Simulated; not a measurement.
# F6Be3, PBE: a self-consistent calculation at fixed positions

Program: an electronic-structure code (development build), plane waves with its own PAW datasets. The cell is strained, with displaced atoms. It was generated, and needn't be a real material.

## Input

Lengths are in Å, energies in eV and positions fractional. Keys for the starting density, mixing and convergence are left out.

```yaml
crystal:
  lattice:
    - [2.365763, 4.148172, 0.019945]
    - [-2.334665, 4.130217, -0.023161]
    - [0.047185, -0.002032, 5.265954]
  atoms:
    - { symbol: F, position: [0.419703, 0.847083, 0.215314] }
    - { symbol: F, position: [0.739229, 0.421744, 0.547369] }
    - { symbol: F, position: [0.856471, 0.728327, 0.884535] }
    - { symbol: F, position: [0.272128, 0.150548, 0.78572] }
    - { symbol: F, position: [0.14237, 0.58409, 0.452999] }
    - { symbol: F, position: [0.588477, 0.267678, 0.123795] }
    - { symbol: Be, position: [0.464552, 0.533307, 0.337541] }
    - { symbol: Be, position: [0.990109, 0.473124, 0.665208] }
    - { symbol: Be, position: [0.529918, 0.99961, 0.004088] }
kpoints:
  mp_grid: { grid: [5, 5, 4], shift: [0.0, 0.0, 0.0] }
magnetization:
  spin_polarized: false
scf:
  occupations: { method: methfessel_paxton, width: 0.1581 }
  lower_state_search: "off"
hamiltonian:
  pseudopotentials: { kind: paw }
  xc: pbe
basis:
  ecutwfc: 420
```

## Result

- Free energy: -5141.0260 eV per cell, -571.2251 eV per atom (its zero depends on the PAW datasets)
- Energy extrapolated to zero smearing: -5141.0260 eV per cell
- Valence electrons: 48
- k-points at the start of the run: 51
- Spin: not polarised

Electrons near each atom are the smooth valence density's integral over a sphere (radii in Å: F 0.96, Be 1.31). The spheres may overlap, only waves up to 11 Å⁻¹ are summed, and the values aren't ionic charges.

| Atom | Electrons |
|---|---|
| F 1 | 6.83 |
| F 2 | 6.84 |
| F 3 | 6.83 |
| F 4 | 6.82 |
| F 5 | 6.83 |
| F 6 | 6.83 |
| Be 7 | 5.58 |
| Be 8 | 6.00 |
| Be 9 | 5.49 |

Long-wave Fourier components of the smooth valence density, as its integral over the cell times exp(-iG·r), in electrons:

| h k l | d, Å | Re | Im |
|---|---|---|---|
| 0 0 1 | 5.265 | -0.11 | -0.25 |
| 1 1 0 | 4.139 | -6.05 | -0.19 |
| 1 0 0 | 4.100 | -4.98 | 0.37 |
| 0 1 0 | 4.074 | -5.91 | 0.26 |
| 1 0 1 | 3.260 | -6.78 | 12.2 |
| 1 1 -1 | 3.255 | -6.49 | 12.8 |
| 1 1 1 | 3.253 | -3.58 | -6.92 |
| 0 1 -1 | 3.248 | 7.86 | 0.06 |
| 1 0 -1 | 3.211 | -4.48 | -6.98 |
| 0 1 1 | 3.197 | 14.0 | -0.08 |
| 0 0 2 | 2.633 | -0.08 | -0.01 |
| 2 1 0 | 2.388 | -5.41 | 11.6 |
| 1 2 0 | 2.372 | -5.11 | -10.5 |
| 1 -1 0 | 2.350 | -6.04 | -11.2 |

This state isn't known to be the ground state.
